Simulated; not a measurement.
# Tm2Br6, r2SCAN: a self-consistent calculation at fixed positions

Program: an electronic-structure code (development build), plane waves with its own PAW datasets. The cell is a known structure type with other elements put in, at an estimated volume. It was generated, and needn't be a real material.

## Input

Lengths are in Å, energies in eV and positions fractional. Keys for the starting density, mixing and convergence are left out.

```yaml
crystal:
  lattice:
    - [7.807449, 0.0, 0.0]
    - [-3.903725, 6.761452, 0.0]
    - [0.0, 0.0, 4.483465]
  atoms:
    - { symbol: Tm, position: [0.3333, 0.6667, 0.25] }
    - { symbol: Tm, position: [0.6666, 0.3333, 0.75] }
    - { symbol: Br, position: [0.375, 0.292, 0.25] }
    - { symbol: Br, position: [0.083, 0.375, 0.75] }
    - { symbol: Br, position: [0.708, 0.083, 0.25] }
    - { symbol: Br, position: [0.625, 0.708, 0.75] }
    - { symbol: Br, position: [0.917, 0.625, 0.25] }
    - { symbol: Br, position: [0.292, 0.917, 0.75] }
kpoints:
  mp_grid: { grid: [3, 3, 4], shift: [0.0, 0.0, 0.5] }
magnetization:
  spin_polarized: false
scf:
  occupations: { method: cold, width: 0.0595 }
hamiltonian:
  pseudopotentials: { kind: paw }
  xc: r2scan
basis:
  ecutwfc: 500
```

## Result

- Free energy: -42614.5796 eV per cell, -5326.8224 eV per atom (its zero depends on the PAW datasets)
- Energy extrapolated to zero smearing: -42614.5820 eV per cell
- Valence electrons: 88
- k-points at the start of the run: 18 (the crystal's symmetry wasn't imposed)
- Spin: not polarised

Electrons near each atom are the smooth valence density's integral over a sphere (radii in Å: Tm 1.40, Br 1.40). The spheres may overlap, only waves up to 11 Å⁻¹ are summed, and the values aren't ionic charges.

| Atom | Electrons |
|---|---|
| Tm 1 | 20.57 |
| Tm 2 | 20.57 |
| Br 3 | 6.09 |
| Br 4 | 6.09 |
| Br 5 | 6.10 |
| Br 6 | 6.09 |
| Br 7 | 6.09 |
| Br 8 | 6.10 |

Long-wave Fourier components of the smooth valence density, as the integral over the cell of the density times exp(-iG·r), in electrons:

| h k l | d, Å | Re | Im |
|---|---|---|---|
| 0 1 0 | 6.761 | -21.8 | 0.00 |
| 1 -1 0 | 6.761 | -21.8 | -0.01 |
| 1 0 0 | 6.761 | -21.8 | -0.01 |
| 1 -2 0 | 3.904 | 25.4 | 0.01 |
| 1 1 0 | 3.904 | 25.4 | 0.01 |
| 2 -1 0 | 3.904 | 25.4 | 0.02 |
| 0 1 1 | 3.737 | 24.1 | 0.00 |
| 0 1 -1 | 3.737 | -24.1 | 0.00 |
| 1 -1 1 | 3.737 | 24.1 | 0.01 |
| 1 -1 -1 | 3.737 | -24.1 | -0.01 |
| 1 0 1 | 3.737 | -24.1 | -0.01 |
| 1 0 -1 | 3.737 | 24.1 | 0.01 |
| 0 2 0 | 3.381 | -19.0 | 0.00 |
| 2 -2 0 | 3.381 | -19.0 | -0.01 |

This state isn't known to be the ground state. Spin polarisation was switched off, and a magnetic state may lie much lower.
